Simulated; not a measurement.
# KLuS2, r2SCAN: a self-consistent calculation at fixed positions

Program: an electronic-structure code (development build), plane waves with its own PAW datasets. The cell is a known structure type with other elements put in, then strained and with its atoms displaced. It was generated, and needn't be a real material.

## Input

Lengths are in Å, energies in eV and positions fractional. Keys for the starting density, mixing and convergence are left out.

```yaml
crystal:
  lattice:
    - [3.839091, -0.0326, -0.023874]
    - [-1.947778, 3.339003, -0.011947]
    - [-0.026535, -2.267528, 7.344589]
  atoms:
    - { symbol: K, position: [0.970699, 0.991378, 0.018991] }
    - { symbol: Lu, position: [0.538975, 0.96776, 0.499397] }
    - { symbol: S, position: [0.268561, 0.503966, 0.703395] }
    - { symbol: S, position: [0.749466, 0.530103, 0.328978] }
kpoints:
  mp_grid: { grid: [6, 6, 3], shift: [0.0, 0.5, 0.5] }
magnetization:
  spin_polarized: false
scf:
  occupations: { method: fermi_dirac }
  lower_state_search: "off"
hamiltonian:
  pseudopotentials: { kind: paw }
  xc: r2scan
basis:
  ecutwfc: 500
```

## Result

- Free energy: -18105.7103 eV per cell, -4526.4276 eV per atom (its zero depends on the PAW datasets)
- Energy extrapolated to zero smearing: -18105.7103 eV per cell
- Valence electrons: 46
- k-points at the start of the run: 54
- Spin: not polarised

Electrons near each atom are the smooth valence density's integral over a sphere (radii in Å: K 1.40, Lu 1.40, S 1.32). The spheres may overlap, only waves up to 11 Å⁻¹ are summed, and the values aren't ionic charges.

| Atom | Electrons |
|---|---|
| K 1 | 7.86 |
| Lu 2 | 23.09 |
| S 3 | 5.49 |
| S 4 | 5.61 |

Long-wave Fourier components of the smooth valence density, as its integral over the cell times exp(-iG·r), in electrons:

| h k l | d, Å | Re | Im |
|---|---|---|---|
| 0 0 1 | 7.328 | -19.3 | -0.55 |
| 0 0 2 | 3.664 | 19.7 | -0.21 |
| 1 -1 0 | 3.312 | -9.95 | 8.60 |
| 0 1 -1 | 3.292 | -10.4 | -2.66 |
| 1 0 0 | 3.254 | -12.5 | 5.39 |
| 1 -1 1 | 3.200 | 15.6 | -7.34 |
| 1 0 -1 | 3.176 | 16.9 | -3.04 |
| 0 1 0 | 3.167 | 16.8 | 4.51 |
| 1 -1 -1 | 2.864 | 24.0 | -5.42 |
| 0 1 -2 | 2.861 | 24.8 | 5.00 |
| 1 0 1 | 2.807 | 25.3 | -4.36 |
| 1 0 -2 | 2.662 | -8.22 | 6.32 |
| 1 -1 2 | 2.659 | -7.45 | 5.98 |
| 0 1 1 | 2.632 | -9.22 | -3.95 |

This state isn't known to be the ground state.
